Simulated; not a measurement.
# Pd2Mo, r2SCAN: a self-consistent calculation at fixed positions

Program: an electronic-structure code (development build), plane waves with its own PAW datasets. The cell is a known structure type with other elements put in, at an estimated volume. It was generated, and needn't be a real material.

## Input

Lengths are in Å, energies in eV and positions fractional. Keys for the starting density, mixing and convergence are left out.

```yaml
crystal:
  lattice:
    - [0.0, 0.0, 3.90268455]
    - [2.74020324, 0.0, 0.0]
    - [1.37010162, 4.11080095, -1.95134228]
  atoms:
    - { symbol: Pd, position: [0.353, 0.647, 0.706] }
    - { symbol: Pd, position: [0.647, 0.353, 0.294] }
    - { symbol: Mo, position: [0.0, 0.0, 0.0] }
kpoints:
  mp_grid: { grid: [5, 7, 5], shift: [0.0, 0.0, 0.0] }
magnetization:
  spin_polarized: false
scf:
  occupations: { method: fermi_dirac }
  lower_state_search: "off"
hamiltonian:
  pseudopotentials: { kind: paw }
  xc: r2scan
basis:
  ecutwfc: 500
```

## Result

- Free energy: -18938.8247 eV per cell, -6312.9416 eV per atom (its zero depends on the PAW datasets)
- Energy extrapolated to zero smearing: -18938.7956 eV per cell
- Valence electrons: 50
- k-points at the start of the run: 54
- Spin: not polarised

Electrons near each atom are the smooth valence density's integral over a sphere (radii in Å: Pd 1.40, Mo 1.40). The spheres may overlap, only waves up to 11 Å⁻¹ are summed, and the values aren't ionic charges.

| Atom | Electrons |
|---|---|
| Pd 1 | 17.66 |
| Pd 2 | 17.66 |
| Mo 3 | 12.74 |

Long-wave Fourier components of the smooth valence density, as its integral over the cell times exp(-iG·r), in electrons:

| h k l | d, Å | Re | Im |
|---|---|---|---|
| 0 0 1 | 4.111 | 2.26 | 0.00 |
| 1 0 -1 | 3.526 | -6.81 | 0.00 |
| 1 0 0 | 3.526 | -6.81 | 0.00 |
| 0 1 0 | 2.600 | -5.91 | 0.00 |
| 0 1 1 | 2.600 | -5.91 | 0.00 |
| 1 0 1 | 2.243 | 21.4 | 0.00 |
| 1 0 -2 | 2.243 | 21.4 | 0.00 |
| 1 -1 -1 | 2.243 | 22.4 | 0.00 |
| 1 1 0 | 2.243 | 22.4 | 0.00 |
| 0 0 2 | 2.055 | -8.58 | 0.00 |
| 1 1 1 | 1.969 | 0.26 | 0.00 |
| 1 1 -1 | 1.969 | 0.26 | 0.00 |
| 1 -1 0 | 1.969 | 0.26 | 0.00 |
| 1 -1 -2 | 1.969 | 0.26 | 0.00 |

This state isn't known to be the ground state.
